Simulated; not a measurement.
# Rh4Sb4, PBEsol with spin-orbit coupling: a self-consistent calculation at fixed positions

Program: an electronic-structure code (development build), plane waves with its own PAW datasets. The cell is a known structure type with other elements put in, then strained and with its atoms displaced. It was generated, and needn't be a real material.

## Input

Lengths are in Å, energies in eV and positions fractional. Keys for the starting density, mixing and convergence are left out.

```yaml
crystal:
  lattice:
    - [6.090105, 0.000223, -4.2e-05]
    - [0.000139, 3.780327, 0.00213]
    - [-4.7e-05, 0.003785, 6.721893]
  atoms:
    - { symbol: Rh, position: [0.996566, 0.24203, 0.203792] }
    - { symbol: Rh, position: [0.488398, 0.744334, 0.693724] }
    - { symbol: Rh, position: [0.505861, 0.241857, 0.298443] }
    - { symbol: Rh, position: [0.997616, 0.759832, 0.791598] }
    - { symbol: Sb, position: [0.202492, 0.240935, 0.579107] }
    - { symbol: Sb, position: [0.301276, 0.745015, 0.083128] }
    - { symbol: Sb, position: [0.682803, 0.250439, 0.915214] }
    - { symbol: Sb, position: [0.77734, 0.734111, 0.41061] }
kpoints:
  mp_grid: { grid: [3, 5, 3], shift: [0.0, 0.0, 0.5] }
magnetization:
  noncollinear: true
  spin_orbit: true
scf:
  occupations: { method: cold, width: 0.0118 }
hamiltonian:
  pseudopotentials: { kind: paw_fr }
  xc: pbesol
basis:
  ecutwfc: 420
```

## Result

- Free energy: -51007.2846 eV per cell, -6375.9106 eV per atom (its zero depends on the PAW datasets)
- Energy extrapolated to zero smearing: -51007.2846 eV per cell
- Valence electrons: 128
- k-points at the start of the run: 23
- Spin: spinor wavefunctions, with every site's spin moment under 0.01 μB

Electrons near each atom are the smooth valence density's integral over a sphere (radii in Å: Rh 1.40, Sb 1.40). The spheres may overlap, only waves up to 11 Å⁻¹ are summed, and the values aren't ionic charges.

| Atom | Electrons |
|---|---|
| Rh 1 | 16.27 |
| Rh 2 | 16.38 |
| Rh 3 | 16.43 |
| Rh 4 | 16.25 |
| Sb 5 | 13.23 |
| Sb 6 | 13.19 |
| Sb 7 | 13.18 |
| Sb 8 | 13.26 |

Long-wave Fourier components of the smooth valence density, as its integral over the cell times exp(-iG·r), in electrons:

| h k l | d, Å | Re | Im |
|---|---|---|---|
| 0 0 1 | 6.722 | -1.54 | -0.74 |
| 1 0 0 | 6.090 | -3.28 | -0.08 |
| 1 0 -1 | 4.513 | 2.47 | -0.36 |
| 1 0 1 | 4.513 | 6.51 | 0.32 |
| 0 1 0 | 3.780 | 0.81 | -0.05 |
| 0 0 2 | 3.361 | -19.5 | -0.78 |
| 0 1 1 | 3.297 | -24.5 | -0.38 |
| 0 1 -1 | 3.293 | 25.1 | -0.57 |
| 1 1 0 | 3.212 | 1.83 | -1.37 |
| 1 -1 0 | 3.212 | 0.57 | -0.82 |
| 2 0 0 | 3.045 | 14.4 | -1.79 |
| 1 0 -2 | 2.943 | 27.0 | 0.06 |
| 1 0 2 | 2.943 | -31.8 | -2.44 |
| 1 1 1 | 2.899 | 26.6 | 4.73 |

This state isn't known to be the ground state.
